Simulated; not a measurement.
# Ba2I2F2, RPBE: a self-consistent calculation at fixed positions

Program: an electronic-structure code (development build), plane waves with its own PAW datasets. The cell is a known structure type with other elements put in, at an estimated volume, with no exact symmetry. It was generated, and needn't be a real material.

## Input

Lengths are in Å, energies in eV and positions fractional. Keys for the starting density, mixing and convergence are left out.

```yaml
crystal:
  lattice:
    - [4.61181817, 0.04064975, -0.03828792]
    - [0.04064975, 4.61584853, -0.02508616]
    - [-0.06550214, -0.04291727, 8.10792174]
  atoms:
    - { symbol: Ba, position: [0.228622, 0.263904, 0.173932] }
    - { symbol: Ba, position: [0.713708, 0.715262, 0.832227] }
    - { symbol: I, position: [0.265705, 0.257028, 0.663412] }
    - { symbol: I, position: [0.7774, 0.788675, 0.344073] }
    - { symbol: F, position: [0.728436, 0.247078, 9.0e-05] }
    - { symbol: F, position: [0.253764, 0.779756, 0.016123] }
kpoints:
  mp_grid: { grid: [4, 4, 3], shift: [0.0, 0.5, 0.5] }
magnetization:
  spin_polarized: false
scf:
  occupations: { method: fermi_dirac }
  lower_state_search: "off"
hamiltonian:
  pseudopotentials: { kind: paw }
  xc: rpbe
basis:
  ecutwfc: 420
```

## Result

- Free energy: -28594.5747 eV per cell, -4765.7625 eV per atom (its zero depends on the PAW datasets)
- Energy extrapolated to zero smearing: -28594.5747 eV per cell
- Valence electrons: 68
- k-points at the start of the run: 24
- Spin: not polarised

Electrons near each atom are the smooth valence density's integral over a sphere (radii in Å: Ba 1.40, I 1.40, F 0.96). The spheres may overlap, only waves up to 11 Å⁻¹ are summed, and the values aren't ionic charges.

| Atom | Electrons |
|---|---|
| Ba 1 | 7.36 |
| Ba 2 | 7.36 |
| I 3 | 15.19 |
| I 4 | 15.19 |
| F 5 | 6.71 |
| F 6 | 6.71 |

Long-wave Fourier components of the smooth valence density, as the integral over the cell of the density times exp(-iG·r), in electrons:

| h k l | d, Å | Re | Im |
|---|---|---|---|
| 0 0 1 | 8.107 | 4.65 | -0.47 |
| 0 1 0 | 4.615 | 2.14 | -0.61 |
| 1 0 0 | 4.611 | -0.60 | -0.29 |
| 0 0 2 | 4.053 | -4.05 | -0.54 |
| 1 0 -1 | 4.036 | -13.2 | 4.19 |
| 0 1 -1 | 4.029 | -13.3 | 3.38 |
| 0 1 1 | 3.993 | 11.6 | -4.00 |
| 1 0 1 | 3.980 | 9.49 | -4.80 |
| 1 1 0 | 3.291 | -17.1 | 3.75 |
| 1 -1 0 | 3.234 | 17.9 | -0.54 |
| 1 1 -1 | 3.070 | 15.0 | -3.15 |
| 1 0 -2 | 3.069 | 24.7 | -0.24 |
| 0 1 -2 | 3.062 | 24.2 | -1.04 |
| 0 1 2 | 3.030 | -22.0 | 3.13 |

This state isn't known to be the ground state.
